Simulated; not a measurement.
# PF5, a composed functional: a self-consistent calculation at fixed positions

Program: an electronic-structure code (development build), plane waves with its own PAW datasets. The system is an isolated atom, molecule or cluster in a periodic box.

## Input

Lengths are in Å, energies in eV and positions fractional. Keys for the starting density, mixing and convergence are left out.

```yaml
crystal:
  lattice:
    - [12.313083, 0.0, 0.0]
    - [0.0, 12.313083, 0.0]
    - [0.0, 0.0, 12.313083]
  atoms:
    - { symbol: P, position: [0.5, 0.5, 0.5] }
    - { symbol: F, position: [0.637279022, 0.5, 0.5] }
    - { symbol: F, position: [0.431360489, 0.618887121, 0.5] }
    - { symbol: F, position: [0.431360489, 0.381112879, 0.5] }
    - { symbol: F, position: [0.5, 0.5, 0.637279022] }
    - { symbol: F, position: [0.5, 0.5, 0.362720978] }
kpoints:
  mp_grid: { grid: [1, 1, 1], shift: [0.0, 0.0, 0.0] }
magnetization:
  spin_polarized: false
scf:
  occupations: { method: fermi_dirac }
  lower_state_search: "off"
hamiltonian:
  pseudopotentials: { kind: paw }
  xc: { exchange: r2scan, correlation: pbesol }
basis:
  ecutwfc: 500
```

## Result

- Free energy: -4818.3793 eV per cell, -803.0632 eV per atom (its zero depends on the PAW datasets)
- Energy extrapolated to zero smearing: -4818.3793 eV per cell
- Valence electrons: 40
- k-points at the start of the run: 1
- Spin: not polarised

Electrons near each atom are the smooth valence density's integral over a sphere (radii in Å: P 1.39, F 0.96). The spheres may overlap, only waves up to 11 Å⁻¹ are summed, and the values aren't ionic charges.

| Atom | Electrons |
|---|---|
| P 1 | 7.70 |
| F 2 | 6.74 |
| F 3 | 6.74 |
| F 4 | 6.74 |
| F 5 | 6.76 |
| F 6 | 6.76 |

Long-wave Fourier components of the smooth valence density, as its integral over the cell times exp(-iG·r), in electrons:

| h k l | d, Å | Re | Im |
|---|---|---|---|
| 0 0 1 | 12.313 | -34.2 | 0.00 |
| 0 1 0 | 12.313 | -35.4 | 0.00 |
| 1 0 0 | 12.313 | -35.4 | -0.54 |
| 0 1 1 | 8.707 | 29.7 | 0.00 |
| 0 1 -1 | 8.707 | 29.7 | 0.00 |
| 1 0 1 | 8.707 | 29.7 | 0.53 |
| 1 0 -1 | 8.707 | 29.7 | 0.53 |
| 1 1 0 | 8.707 | 31.2 | -1.01 |
| 1 -1 0 | 8.707 | 31.2 | -1.01 |
| 1 1 1 | 7.109 | -25.8 | 0.99 |
| 1 1 -1 | 7.109 | -25.8 | 0.99 |
| 1 -1 1 | 7.109 | -25.8 | 0.99 |
| 1 -1 -1 | 7.109 | -25.8 | 0.99 |
| 0 0 2 | 6.157 | 21.1 | 0.00 |

This state isn't known to be the ground state.
